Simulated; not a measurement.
# O8PrCu4Ba2, PBE: a self-consistent calculation at fixed positions

Program: an electronic-structure code (development build), plane waves with its own PAW datasets. The cell is strained, with displaced atoms. It was generated, and needn't be a real material.

## Input

Lengths are in Å, energies in eV and positions fractional. Keys for the starting density, mixing and convergence are left out.

```yaml
crystal:
  lattice:
    - [-3.788094, 0.019904, -0.020343]
    - [0.020001, -3.794539, 0.023096]
    - [0.061481, 1.816509, 13.298233]
  atoms:
    - { symbol: O, position: [0.5004, 0.089783, 0.111773] }
    - { symbol: O, position: [0.49039, 0.953315, 0.883743] }
    - { symbol: Pr, position: [0.51919, 0.518134, 0.999351] }
    - { symbol: Cu, position: [0.0188, 0.211491, 0.422408] }
    - { symbol: Cu, position: [0.02314, 0.814943, 0.571872] }
    - { symbol: Cu, position: [0.036641, 0.077289, 0.129618] }
    - { symbol: Cu, position: [0.029677, 0.896205, 0.871391] }
    - { symbol: O, position: [0.997472, 0.691419, 0.440053] }
    - { symbol: O, position: [0.005396, 0.277028, 0.563516] }
    - { symbol: O, position: [0.022158, 0.546213, 0.105941] }
    - { symbol: O, position: [0.990706, 0.445966, 0.893706] }
    - { symbol: O, position: [0.990757, 0.138848, 0.303746] }
    - { symbol: O, position: [0.974992, 0.843324, 0.70731] }
    - { symbol: Ba, position: [0.486636, 0.629649, 0.2756] }
    - { symbol: Ba, position: [0.508335, 0.361716, 0.726142] }
kpoints:
  mp_grid: { grid: [5, 5, 2], shift: [0.5, 0.5, 0.0] }
magnetization:
  spin_polarized: false
scf:
  occupations: { method: fermi_dirac }
  lower_state_search: "off"
hamiltonian:
  pseudopotentials: { kind: paw }
  xc: pbe
basis:
  ecutwfc: 420
```

## Result

- Free energy: -49876.2460 eV per cell, -3325.0831 eV per atom (its zero depends on the PAW datasets)
- Energy extrapolated to zero smearing: -49876.0433 eV per cell
- Valence electrons: 157
- k-points at the start of the run: 26
- Spin: not polarised

Electrons near each atom are the smooth valence density's integral over a sphere (radii in Å: O 0.95, Pr 1.40, Cu 1.40, Ba 1.40). The spheres may overlap, only waves up to 11 Å⁻¹ are summed, and the values aren't ionic charges.

| Atom | Electrons |
|---|---|
| O 1 | 5.75 |
| O 2 | 5.74 |
| Pr 3 | 10.59 |
| Cu 4 | 20.48 |
| Cu 5 | 19.96 |
| Cu 6 | 19.58 |
| Cu 7 | 19.75 |
| O 8 | 5.73 |
| O 9 | 5.71 |
| O 10 | 5.73 |
| O 11 | 5.75 |
| O 12 | 5.87 |
| O 13 | 5.69 |
| Ba 14 | 7.45 |
| Ba 15 | 7.45 |

Long-wave Fourier components of the smooth valence density, as the integral over the cell of the density times exp(-iG·r), in electrons:

| h k l | d, Å | Re | Im |
|---|---|---|---|
| 0 0 1 | 13.309 | 5.58 | -0.21 |
| 0 0 2 | 6.654 | 17.9 | 1.50 |
| 0 0 3 | 4.436 | -22.6 | -1.05 |
| 1 0 0 | 3.788 | 65.1 | -9.64 |
| 0 1 0 | 3.763 | 25.6 | 0.63 |
| 0 1 -1 | 3.750 | 26.3 | 1.61 |
| 1 0 -1 | 3.653 | -22.1 | -0.21 |
| 1 0 1 | 3.633 | -25.7 | -1.13 |
| 0 1 1 | 3.504 | -20.1 | 2.49 |
| 0 1 -2 | 3.473 | -5.99 | 3.02 |
| 0 0 4 | 3.327 | -40.0 | -1.33 |
| 1 0 -2 | 3.307 | 18.6 | -3.26 |
| 1 0 2 | 3.277 | 15.9 | -1.06 |
| 0 1 2 | 3.107 | -2.17 | -2.24 |

This state isn't known to be the ground state. Spin polarisation was switched off, and a magnetic state may lie much lower.
